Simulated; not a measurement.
# AlP, PBEsol: a self-consistent calculation at fixed positions

Program: an electronic-structure code (development build), plane waves with its own PAW datasets. The cell is a known structure type with other elements put in, at an estimated volume, with no exact symmetry. It was generated, and needn't be a real material.

## Input

Lengths are in Å, energies in eV and positions fractional. Keys for the starting density, mixing and convergence are left out.

```yaml
crystal:
  lattice:
    - [0.02385995, 2.80343152, 2.78982074]
    - [2.84723171, -0.00238068, 2.81606037]
    - [2.83508882, 2.81752826, 0.00976321]
  atoms:
    - { symbol: Al, position: [0.996896, 0.019748, 0.988311] }
    - { symbol: P, position: [0.293908, 0.232039, 0.263103] }
kpoints:
  mp_grid: { grid: [6, 6, 6], shift: [0.5, 0.0, 0.0] }
magnetization:
  spin_polarized: false
scf:
  occupations: { method: fermi_dirac, width: 0.0357 }
hamiltonian:
  pseudopotentials: { kind: paw }
  xc: pbesol
basis:
  ecutwfc: 420
```

## Result

- Free energy: -1265.4653 eV per cell, -632.7326 eV per atom (its zero depends on the PAW datasets)
- Energy extrapolated to zero smearing: -1265.4653 eV per cell
- Valence electrons: 8
- k-points at the start of the run: 108
- Spin: not polarised

Electrons near each atom are the smooth valence density's integral over a sphere (radii in Å: Al 1.40, P 1.39). The spheres may overlap, only waves up to 11 Å⁻¹ are summed, and the values aren't ionic charges.

| Atom | Electrons |
|---|---|
| Al 1 | 2.17 |
| P 2 | 4.64 |

Long-wave Fourier components of the smooth valence density, as its integral over the cell times exp(-iG·r), in electrons:

| h k l | d, Å | Re | Im |
|---|---|---|---|
| 0 1 0 | 3.264 | 0.88 | -2.23 |
| 1 1 1 | 3.260 | 1.17 | 2.08 |
| 0 0 1 | 3.245 | 0.44 | -2.12 |
| 1 0 0 | 3.223 | 0.01 | -2.06 |
| 0 1 1 | 2.829 | -1.22 | -0.07 |
| 1 0 1 | 2.812 | -1.10 | 0.59 |
| 1 1 0 | 2.798 | -1.17 | 0.22 |
| 1 2 1 | 2.002 | 0.26 | -0.03 |
| 1 1 2 | 1.998 | 0.18 | -0.09 |
| 1 -1 0 | 1.990 | 0.14 | -0.11 |
| 0 1 -1 | 1.989 | 0.18 | 0.06 |
| 2 1 1 | 1.977 | 0.11 | -0.11 |
| 1 0 -1 | 1.977 | 0.07 | -0.03 |
| 1 2 2 | 1.710 | -0.15 | 0.11 |

This state isn't known to be the ground state.
